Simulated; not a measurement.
# Co2O4H2, r2SCAN: a self-consistent calculation at fixed positions

Program: an electronic-structure code (development build), plane waves with its own PAW datasets. The cell is a known structure type with other elements put in, at an estimated volume. It was generated, and needn't be a real material.

## Input

Lengths are in Å, energies in eV and positions fractional. Keys for the starting density, mixing and convergence are left out.

```yaml
crystal:
  lattice:
    - [4.61663415, 0.0, 0.0]
    - [0.0, 4.13826478, 0.0]
    - [0.0, 0.0, 2.77443579]
  atoms:
    - { symbol: Co, position: [0.0, 0.2749, 0.0] }
    - { symbol: Co, position: [0.5, 0.7251, 0.5] }
    - { symbol: O, position: [0.344, 0.4987, 0.0] }
    - { symbol: O, position: [0.844, 0.5013, 0.5] }
    - { symbol: O, position: [0.647, 0.9992, 0.0] }
    - { symbol: O, position: [0.147, 0.0008, 0.5] }
    - { symbol: H, position: [0.5166, 0.1998, 0.0] }
    - { symbol: H, position: [0.0166, 0.8002, 0.5] }
kpoints:
  mp_grid: { grid: [4, 4, 6], shift: [0.5, 0.5, 0.5] }
magnetization:
  spin_polarized: false
scf:
  occupations: { method: fermi_dirac }
  lower_state_search: "off"
hamiltonian:
  pseudopotentials: { kind: paw }
  xc: r2scan
basis:
  ecutwfc: 500
```

## Result

- Free energy: -12568.5160 eV per cell, -1571.0645 eV per atom (its zero depends on the PAW datasets)
- Energy extrapolated to zero smearing: -12568.5151 eV per cell
- Valence electrons: 60
- k-points at the start of the run: 12
- Spin: not polarised

Electrons near each atom are the smooth valence density's integral over a sphere (radii in Å: Co 1.39, O 0.95, H 0.66). The spheres may overlap, only waves up to 11 Å⁻¹ are summed, and the values aren't ionic charges.

| Atom | Electrons |
|---|---|
| Co 1 | 18.26 |
| Co 2 | 18.26 |
| O 3 | 5.86 |
| O 4 | 5.86 |
| O 5 | 5.92 |
| O 6 | 5.92 |
| H 7 | 0.98 |
| H 8 | 0.98 |

Long-wave Fourier components of the smooth valence density, as the integral over the cell of the density times exp(-iG·r), in electrons:

| h k l | d, Å | Re | Im |
|---|---|---|---|
| 0 1 0 | 4.138 | -4.01 | 0.00 |
| 1 1 0 | 3.082 | 0.03 | -23.9 |
| 1 -1 0 | 3.082 | -0.03 | 23.9 |
| 1 0 1 | 2.378 | 12.4 | -0.20 |
| 1 0 -1 | 2.378 | 12.4 | -0.20 |
| 2 0 0 | 2.308 | 17.5 | -0.43 |
| 0 1 1 | 2.304 | 0.00 | -21.9 |
| 0 1 -1 | 2.304 | 0.00 | -21.9 |
| 0 2 0 | 2.069 | -6.51 | 0.00 |
| 1 1 1 | 2.062 | -3.58 | 10.3 |
| 1 1 -1 | 2.062 | -3.58 | 10.3 |
| 1 -1 1 | 2.062 | -3.58 | 10.3 |
| 1 -1 -1 | 2.062 | -3.58 | 10.3 |
| 2 1 0 | 2.016 | -2.17 | -11.7 |

This state isn't known to be the ground state. Spin polarisation was switched off, and a magnetic state may lie much lower.
